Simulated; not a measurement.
# YBaFe2O5, LDA: a self-consistent calculation at fixed positions

Program: an electronic-structure code (development build), plane waves with its own PAW datasets. The cell is strained, with displaced atoms. It was generated, and needn't be a real material.

## Input

Lengths are in Å, energies in eV and positions fractional. Keys for the starting density, mixing and convergence are left out.

```yaml
crystal:
  lattice:
    - [4.122936, 0.006625, -0.043378]
    - [0.0066, 4.073932, -0.035901]
    - [-0.083498, -0.069363, 7.376248]
  atoms:
    - { symbol: "Y", position: [0.005914, 0.004054, 0.489168] }
    - { symbol: Ba, position: [0.02061, 0.996711, 0.004163] }
    - { symbol: Fe, position: [0.511908, 0.505529, 0.259373] }
    - { symbol: Fe, position: [0.483903, 0.501384, 0.738595] }
    - { symbol: O, position: [0.506337, 0.500907, 0.99685] }
    - { symbol: O, position: [0.481582, 0.006569, 0.313973] }
    - { symbol: O, position: [0.482851, 0.003167, 0.680386] }
    - { symbol: O, position: [0.988178, 0.504984, 0.318279] }
    - { symbol: O, position: [0.003491, 0.496432, 0.694898] }
kpoints:
  mp_grid: { grid: [5, 5, 3], shift: [0.5, 0.5, 0.0] }
magnetization:
  spin_polarized: false
scf:
  occupations: { method: fermi_dirac, width: 0.0719 }
  lower_state_search: "off"
hamiltonian:
  pseudopotentials: { kind: paw }
  xc: lda
basis:
  ecutwfc: 420
```

## Result

- Free energy: -21145.9744 eV per cell, -2349.5527 eV per atom (its zero depends on the PAW datasets)
- Energy extrapolated to zero smearing: -21145.8662 eV per cell
- Valence electrons: 83
- k-points at the start of the run: 38
- Spin: not polarised

Electrons near each atom are the smooth valence density's integral over a sphere (radii in Å: Y 1.40, Ba 1.40, Fe 1.40, O 0.95). The spheres may overlap, only waves up to 11 Å⁻¹ are summed, and the values aren't ionic charges.

| Atom | Electrons |
|---|---|
| Y 1 | 8.80 |
| Ba 2 | 7.33 |
| Fe 3 | 15.84 |
| Fe 4 | 15.87 |
| O 5 | 5.59 |
| O 6 | 5.58 |
| O 7 | 5.56 |
| O 8 | 5.59 |
| O 9 | 5.56 |

Long-wave Fourier components of the smooth valence density, as the integral over the cell of the density times exp(-iG·r), in electrons:

| h k l | d, Å | Re | Im |
|---|---|---|---|
| 0 0 1 | 7.374 | -6.53 | -0.64 |
| 1 0 0 | 4.122 | -18.8 | -2.00 |
| 0 1 0 | 4.073 | -18.9 | 0.26 |
| 0 0 2 | 3.687 | -22.6 | 0.86 |
| 1 0 -1 | 3.632 | -7.36 | 0.55 |
| 0 1 -1 | 3.593 | -5.80 | 1.19 |
| 1 0 1 | 3.565 | -2.28 | -0.13 |
| 0 1 1 | 3.538 | -4.87 | -0.49 |
| 1 1 0 | 2.902 | 17.2 | -1.98 |
| 1 -1 0 | 2.893 | 17.3 | -1.44 |
| 1 0 -2 | 2.778 | 25.0 | -0.90 |
| 0 1 -2 | 2.759 | 25.3 | -0.24 |
| 1 1 -1 | 2.727 | 9.82 | 0.53 |
| 1 0 2 | 2.719 | 23.4 | 1.69 |

This state isn't known to be the ground state. Spin polarisation was switched off, and a magnetic state may lie much lower.
